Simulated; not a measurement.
# Tl6Tm2, r2SCAN +U: a self-consistent calculation at fixed positions

Program: an electronic-structure code (development build), plane waves with its own PAW datasets. The cell matches entry 2311054 of the Crystallography Open Database, at 1.024 times its volume per atom.

## Input

Lengths are in Å, energies in eV and positions fractional. Keys for the starting density, mixing and convergence are left out.

```yaml
crystal:
  lattice:
    - [9.38565652, 0.0, 0.0]
    - [0.0, 4.69282826, 0.0]
    - [0.0, 0.0, 4.69282826]
  atoms:
    - { symbol: Tl, position: [0.0, 0.5, 0.5], spin: 0.0 }
    - { symbol: Tl, position: [0.5, 0.5, 0.5], spin: 0.0 }
    - { symbol: Tl, position: [0.25, 0.0, 0.5], spin: 0.0 }
    - { symbol: Tl, position: [0.75, 0.0, 0.5], spin: 0.0 }
    - { symbol: Tl, position: [0.25, 0.5, 0.0], spin: 0.0 }
    - { symbol: Tl, position: [0.75, 0.5, 0.0], spin: 0.0 }
    - { symbol: Tm, position: [0.0, 0.0, 0.0], spin: 2.0 }
    - { symbol: Tm, position: [0.5, 0.0, 0.0], spin: -2.0 }
kpoints:
  mp_grid: { grid: [2, 4, 4], shift: [0.5, 0.0, 0.0] }
magnetization:
  spin_polarized: true
scf:
  occupations: { method: fermi_dirac }
hamiltonian:
  pseudopotentials: { kind: paw }
  xc: r2scan
  hubbard:
    projectors: all-electron-ortho-atomic
    sites: [{ species: Tm, l: f, u: 7.35, j: 0.49 }]
basis:
  ecutwfc: 500
```

## Result

- Free energy: -94598.4616 eV per cell, -11824.8077 eV per atom (its zero depends on the PAW datasets)
- Energy extrapolated to zero smearing: -94598.4051 eV per cell
- Valence electrons: 124
- k-points at the start of the run: 16 (the crystal's symmetry wasn't imposed)
- Spin: collinear
- Total spin moment of the cell: about 0.0 μB

Electrons near each atom are the smooth valence density's integral over a sphere (radii in Å: Tl 1.40, Tm 1.40). The spheres may overlap, only waves up to 11 Å⁻¹ are summed, and the values aren't ionic charges. The spin moments are the program's own, from other spheres that don't overlap.

| Atom | Electrons | Spin moment, μB |
|---|---|---|
| Tl 1 | 11.34 | 0.00 |
| Tl 2 | 11.34 | 0.00 |
| Tl 3 | 11.35 | 0.00 |
| Tl 4 | 11.35 | 0.00 |
| Tl 5 | 11.35 | 0.00 |
| Tl 6 | 11.35 | 0.00 |
| Tm 7 | 20.59 | 2.06 |
| Tm 8 | 20.59 | -2.06 |

Long-wave Fourier components of the smooth valence density, as its integral over the cell times exp(-iG·r), in electrons:

| h k l | d, Å | Re | Im |
|---|---|---|---|
| 0 0 1 | 4.693 | 18.3 | 0.00 |
| 0 1 0 | 4.693 | 18.3 | 0.00 |
| 2 0 0 | 4.693 | 18.4 | 0.00 |
| 0 1 1 | 3.318 | 17.2 | 0.00 |
| 0 1 -1 | 3.318 | 17.2 | 0.00 |
| 2 0 1 | 3.318 | 17.3 | 0.00 |
| 2 0 -1 | 3.318 | 17.2 | 0.00 |
| 2 1 0 | 3.318 | 17.3 | 0.00 |
| 2 -1 0 | 3.318 | 17.3 | 0.00 |
| 2 1 1 | 2.709 | 65.8 | 0.00 |
| 2 1 -1 | 2.709 | 65.8 | 0.00 |
| 2 -1 1 | 2.709 | 65.8 | 0.00 |
| 2 -1 -1 | 2.709 | 65.8 | 0.00 |
| 0 0 2 | 2.346 | 56.3 | 0.00 |

A later search on this cell and these settings reached a lower state, so the state above isn't the ground state. An open f shell has many self-consistent states, and a run often ends in a higher one.
